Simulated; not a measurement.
# Sr2Mo2O8, PBE: a self-consistent calculation at fixed positions

Program: an electronic-structure code (development build), plane waves with its own PAW datasets. The cell is disordered. It was generated, and needn't be a real material.

## Input

Lengths are in Å, energies in eV and positions fractional. Keys for the starting density, mixing and convergence are left out.

```yaml
crystal:
  lattice:
    - [4.448007, -0.299664, -0.342577]
    - [1.387739, 7.413353, 0.25567]
    - [0.685126, 0.116949, 5.455958]
  atoms:
    - { symbol: Sr, position: [0.300226, 0.533889, 0.967486] }
    - { symbol: Sr, position: [0.734581, 0.771496, 0.320535] }
    - { symbol: Mo, position: [0.169924, 0.072458, 0.436194] }
    - { symbol: Mo, position: [0.592191, 0.362055, 0.476628] }
    - { symbol: O, position: [0.58632, 0.811558, 0.791972] }
    - { symbol: O, position: [0.665462, 0.047359, 0.606179] }
    - { symbol: O, position: [0.711894, 0.124221, 0.207072] }
    - { symbol: O, position: [0.723442, 0.203227, 0.85976] }
    - { symbol: O, position: [0.836607, 0.962498, 0.897597] }
    - { symbol: O, position: [0.074851, 0.490563, 0.533789] }
    - { symbol: O, position: [0.232371, 0.916331, 0.047261] }
    - { symbol: O, position: [0.856783, 0.333062, 0.090271] }
kpoints:
  mp_grid: { grid: [4, 3, 4], shift: [0.0, 0.5, 0.0] }
magnetization:
  spin_polarized: false
scf:
  occupations: { method: fermi_dirac }
  lower_state_search: "off"
hamiltonian:
  pseudopotentials: { kind: paw }
  xc: pbe
basis:
  ecutwfc: 420
```

## Result

- Free energy: -21517.0987 eV per cell, -1793.0916 eV per atom (its zero depends on the PAW datasets)
- Energy extrapolated to zero smearing: -21516.9115 eV per cell
- Valence electrons: 96
- k-points at the start of the run: 26
- Spin: not polarised

Electrons near each atom are the smooth valence density's integral over a sphere (radii in Å: Sr 1.40, Mo 1.40, O 0.95). The spheres may overlap, only waves up to 11 Å⁻¹ are summed, and the values aren't ionic charges.

| Atom | Electrons |
|---|---|
| Sr 1 | 8.01 |
| Sr 2 | 8.07 |
| Mo 3 | 12.05 |
| Mo 4 | 12.19 |
| O 5 | 5.39 |
| O 6 | 5.43 |
| O 7 | 5.40 |
| O 8 | 5.34 |
| O 9 | 5.29 |
| O 10 | 5.45 |
| O 11 | 5.34 |
| O 12 | 5.42 |

Long-wave Fourier components of the smooth valence density, as its integral over the cell times exp(-iG·r), in electrons:

| h k l | d, Å | Re | Im |
|---|---|---|---|
| 0 1 0 | 7.477 | 11.3 | -11.7 |
| 0 0 1 | 5.480 | -6.67 | -3.88 |
| 0 1 1 | 4.581 | -1.83 | 8.57 |
| 1 0 0 | 4.439 | -4.35 | 15.1 |
| 0 1 -1 | 4.274 | 4.60 | 8.85 |
| 1 1 0 | 4.018 | 10.0 | 4.87 |
| 0 2 0 | 3.739 | 9.55 | 5.64 |
| 1 -1 0 | 3.643 | -4.84 | 6.07 |
| 1 0 1 | 3.515 | 0.86 | -4.37 |
| 1 0 -1 | 3.387 | 4.31 | 5.12 |
| 1 1 1 | 3.360 | 1.19 | 0.61 |
| 0 2 1 | 3.198 | -5.54 | 7.11 |
| 1 1 -1 | 3.132 | 16.2 | 3.12 |
| 1 -1 -1 | 3.039 | 1.82 | 16.3 |

This state isn't known to be the ground state.
